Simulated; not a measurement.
# Na2Cr2S4Si2Ca2, a composed functional: a self-consistent calculation at fixed positions

Program: an electronic-structure code (development build), plane waves with its own PAW datasets. The cell is a stack of two films. It was generated, and needn't be a real material.

## Input

Lengths are in Å, energies in eV and positions fractional. Keys for the starting density, mixing and convergence are left out.

```yaml
crystal:
  lattice:
    - [5.608355, 0.016713, -0.017762]
    - [-0.4667, -3.593823, -0.011736]
    - [-0.038972, 0.044919, 12.31069]
  atoms:
    - { symbol: Na, position: [0.402731, 0.220984, 0.154516] }
    - { symbol: Na, position: [0.365912, 0.757922, 0.444433] }
    - { symbol: Cr, position: [0.023435, 0.533916, 0.037739] }
    - { symbol: Cr, position: [0.902836, 0.001524, 0.306188] }
    - { symbol: S, position: [0.712786, 0.984324, 0.129436] }
    - { symbol: S, position: [0.664062, 0.503857, 0.362834] }
    - { symbol: S, position: [0.064621, 0.569369, 0.214316] }
    - { symbol: S, position: [0.960439, 0.046981, 0.485737] }
    - { symbol: Si, position: [0.674111, 0.561917, 0.83893] }
    - { symbol: Si, position: [0.575356, 0.105705, 0.734649] }
    - { symbol: Ca, position: [0.149116, 0.538921, 0.667651] }
    - { symbol: Ca, position: [0.132476, 0.132982, 0.862531] }
kpoints:
  mp_grid: { grid: [3, 5, 2], shift: [0.0, 0.0, 0.0] }
magnetization:
  spin_polarized: false
scf:
  occupations: { method: methfessel_paxton, width: 0.0363 }
  lower_state_search: "off"
hamiltonian:
  pseudopotentials: { kind: paw }
  xc: { exchange: b88, correlation: lyp }
basis:
  ecutwfc: 420
```

## Result

- Free energy: -18297.2229 eV per cell, -1524.7686 eV per atom (its zero depends on the PAW datasets)
- Energy extrapolated to zero smearing: -18297.2225 eV per cell
- Valence electrons: 98
- k-points at the start of the run: 16
- Spin: not polarised

Electrons near each atom are the smooth valence density's integral over a sphere (radii in Å: Na 1.40, Cr 1.40, S 1.32, Si 1.40, Ca 1.40). The spheres may overlap, only waves up to 11 Å⁻¹ are summed, and the values aren't ionic charges.

| Atom | Electrons |
|---|---|
| Na 1 | 8.80 |
| Na 2 | 8.50 |
| Cr 3 | 13.20 |
| Cr 4 | 13.84 |
| S 5 | 5.37 |
| S 6 | 5.46 |
| S 7 | 5.61 |
| S 8 | 5.35 |
| Si 9 | 3.44 |
| Si 10 | 3.51 |
| Ca 11 | 8.50 |
| Ca 12 | 8.67 |

Long-wave Fourier components of the smooth valence density, as its integral over the cell times exp(-iG·r), in electrons:

| h k l | d, Å | Re | Im |
|---|---|---|---|
| 0 0 1 | 12.310 | 4.12 | -18.4 |
| 0 0 2 | 6.155 | -5.44 | 1.98 |
| 1 0 0 | 5.559 | 22.1 | -5.91 |
| 1 0 -1 | 5.080 | -4.08 | 0.37 |
| 1 0 1 | 5.053 | 18.8 | -3.77 |
| 1 0 -2 | 4.141 | 8.59 | -7.45 |
| 1 0 2 | 4.111 | -4.98 | -3.35 |
| 0 0 3 | 4.103 | 0.67 | -10.8 |
| 0 1 0 | 3.592 | -0.05 | -0.61 |
| 0 1 -1 | 3.455 | -8.74 | -2.61 |
| 0 1 1 | 3.442 | -5.93 | -17.9 |
| 1 0 -3 | 3.313 | 19.1 | -0.80 |
| 1 0 3 | 3.290 | 15.2 | 17.1 |
| 1 -1 0 | 3.217 | -2.37 | 7.47 |

This state isn't known to be the ground state.
